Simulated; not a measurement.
# O4RePrRb2, a composed functional: a self-consistent calculation at fixed positions

Program: an electronic-structure code (development build), plane waves with its own PAW datasets. The cell is a known structure type with other elements put in, at an estimated volume. It was generated, and needn't be a real material.

## Input

Lengths are in Å, energies in eV and positions fractional. Keys for the starting density, mixing and convergence are left out.

```yaml
crystal:
  lattice:
    - [3.972386, 0.0, 0.0]
    - [0.0, 3.972386, 0.0]
    - [0.0, 0.0, 9.627205]
  atoms:
    - { symbol: O, position: [0.5, 0.0, 0.85] }
    - { symbol: O, position: [0.0, 0.5, 0.85] }
    - { symbol: O, position: [0.5, 0.0, 0.15] }
    - { symbol: O, position: [0.0, 0.5, 0.15] }
    - { symbol: Re, position: [0.0, 0.0, 0.5] }
    - { symbol: Pr, position: [0.0, 0.0, 0.0] }
    - { symbol: Rb, position: [0.5, 0.5, 0.7365] }
    - { symbol: Rb, position: [0.5, 0.5, 0.2635] }
kpoints:
  mp_grid: { grid: [5, 5, 2], shift: [0.5, 0.5, 0.5] }
magnetization:
  spin_polarized: false
scf:
  occupations: { method: fermi_dirac }
  lower_state_search: "off"
hamiltonian:
  pseudopotentials: { kind: paw }
  xc: { exchange: { pbe: 0.13, slater: 0.87 }, correlation: lyp }
basis:
  ecutwfc: 420
```

## Result

- Free energy: -25748.4325 eV per cell, -3218.5541 eV per atom (its zero depends on the PAW datasets)
- Energy extrapolated to zero smearing: -25748.1409 eV per cell
- Valence electrons: 70
- k-points at the start of the run: 6
- Spin: not polarised

Electrons near each atom are the smooth valence density's integral over a sphere (radii in Å: O 0.95, Re 1.40, Pr 1.40, Rb 1.40). The spheres may overlap, only waves up to 11 Å⁻¹ are summed, and the values aren't ionic charges.

| Atom | Electrons |
|---|---|
| O 1 | 5.49 |
| O 2 | 5.49 |
| O 3 | 5.49 |
| O 4 | 5.49 |
| Re 5 | 12.89 |
| Pr 6 | 10.31 |
| Rb 7 | 7.79 |
| Rb 8 | 7.79 |

Long-wave Fourier components of the smooth valence density, as its integral over the cell times exp(-iG·r), in electrons:

| h k l | d, Å | Re | Im |
|---|---|---|---|
| 0 0 1 | 9.627 | 10.2 | 0.00 |
| 0 0 2 | 4.814 | 0.92 | 0.00 |
| 0 1 0 | 3.972 | 6.62 | 0.00 |
| 1 0 0 | 3.972 | 6.62 | 0.00 |
| 0 1 1 | 3.672 | -1.69 | 0.00 |
| 0 1 -1 | 3.672 | -1.69 | 0.00 |
| 1 0 1 | 3.672 | -1.69 | 0.00 |
| 1 0 -1 | 3.672 | -1.69 | 0.00 |
| 0 0 3 | 3.209 | -17.9 | 0.00 |
| 0 1 2 | 3.064 | 22.4 | 0.00 |
| 0 1 -2 | 3.064 | 22.4 | 0.00 |
| 1 0 2 | 3.064 | 22.4 | 0.00 |
| 1 0 -2 | 3.064 | 22.4 | 0.00 |
| 1 1 0 | 2.809 | 3.06 | 0.00 |

This state isn't known to be the ground state.
